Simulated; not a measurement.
# Cu4O8H8Pb, r2SCAN: a self-consistent calculation at fixed positions

Program: an electronic-structure code (development build), plane waves with its own PAW datasets. The cell is a crystal's, with a point defect. It was generated, and needn't be a real material.

## Input

Lengths are in Å, energies in eV and positions fractional. Keys for the starting density, mixing and convergence are left out.

```yaml
crystal:
  lattice:
    - [6.124334, 0.15808, -0.032993]
    - [1.389033, -5.379359, -0.021961]
    - [3.09159, 0.065432, -5.365622]
  atoms:
    - { symbol: Cu, position: [0.210252, 0.632432, 0.757153] }
    - { symbol: Cu, position: [0.724982, 0.63664, 0.743486] }
    - { symbol: Cu, position: [0.281169, 0.364827, 0.253297] }
    - { symbol: Cu, position: [0.785783, 0.365216, 0.255043] }
    - { symbol: O, position: [0.406081, 0.877932, 0.742781] }
    - { symbol: O, position: [0.905514, 0.882541, 0.748314] }
    - { symbol: O, position: [0.09677, 0.1135, 0.247741] }
    - { symbol: O, position: [0.601714, 0.117986, 0.249401] }
    - { symbol: O, position: [0.490847, 0.404072, 0.806709] }
    - { symbol: O, position: [0.995869, 0.399853, 0.8037] }
    - { symbol: O, position: [0.444368, 0.596983, 0.303863] }
    - { symbol: O, position: [0.947197, 0.601585, 0.303211] }
    - { symbol: H, position: [0.463343, 0.987914, 0.579864] }
    - { symbol: H, position: [0.959779, 0.993232, 0.588872] }
    - { symbol: H, position: [0.203236, 0.012903, 0.091122] }
    - { symbol: H, position: [0.704478, 0.009391, 0.085158] }
    - { symbol: H, position: [0.041271, 0.197684, 0.814208] }
    - { symbol: H, position: [0.543278, 0.197014, 0.808175] }
    - { symbol: H, position: [0.396642, 0.801109, 0.316895] }
    - { symbol: H, position: [0.888426, 0.805695, 0.315505] }
    - { symbol: Pb, position: [0.800035, 0.194284, 0.851432] }
kpoints:
  mp_grid: { grid: [4, 4, 4], shift: [0.5, 0.0, 0.0] }
magnetization:
  spin_polarized: false
scf:
  occupations: { method: fermi_dirac }
  lower_state_search: "off"
hamiltonian:
  pseudopotentials: { kind: paw }
  xc: r2scan
basis:
  ecutwfc: 500
```

## Result

- Free energy: -43098.0691 eV per cell, -2052.2890 eV per atom (its zero depends on the PAW datasets)
- Energy extrapolated to zero smearing: -43097.9962 eV per cell
- Valence electrons: 146
- k-points at the start of the run: 32
- Spin: not polarised

Electrons near each atom are the smooth valence density's integral over a sphere (radii in Å: Cu 1.40, O 0.95, H 0.66, Pb 1.40). The spheres may overlap, only waves up to 11 Å⁻¹ are summed, and the values aren't ionic charges.

| Atom | Electrons |
|---|---|
| Cu 1 | 18.80 |
| Cu 2 | 18.96 |
| Cu 3 | 18.81 |
| Cu 4 | 18.87 |
| O 5 | 5.77 |
| O 6 | 6.07 |
| O 7 | 5.82 |
| O 8 | 5.82 |
| O 9 | 5.79 |
| O 10 | 6.07 |
| O 11 | 5.73 |
| O 12 | 5.73 |
| H 13 | 0.86 |
| H 14 | 0.94 |
| H 15 | 0.96 |
| H 16 | 1.00 |
| H 17 | 1.10 |
| H 18 | 0.85 |
| H 19 | 0.76 |
| H 20 | 0.76 |
| Pb 21 | 14.22 |

Long-wave Fourier components of the smooth valence density, as its integral over the cell times exp(-iG·r), in electrons:

| h k l | d, Å | Re | Im |
|---|---|---|---|
| 0 1 0 | 5.413 | -39.6 | -10.1 |
| 0 0 1 | 5.349 | 5.56 | 8.65 |
| 1 0 1 | 5.233 | -6.15 | 8.13 |
| 1 0 0 | 5.192 | 5.42 | 10.4 |
| 1 1 1 | 4.206 | 5.21 | 8.00 |
| 1 1 0 | 4.171 | 8.16 | 1.31 |
| 0 1 1 | 3.815 | -38.9 | -7.48 |
| 0 1 -1 | 3.794 | 43.2 | -12.1 |
| 1 -1 1 | 3.435 | -7.93 | -1.82 |
| 1 -1 0 | 3.431 | -7.06 | 5.09 |
| 1 0 2 | 3.074 | -7.62 | 0.65 |
| 1 0 -1 | 3.049 | 7.83 | 0.32 |
| 2 0 1 | 2.985 | 5.09 | -2.32 |
| 2 1 1 | 2.904 | 8.00 | 5.50 |

This state isn't known to be the ground state.
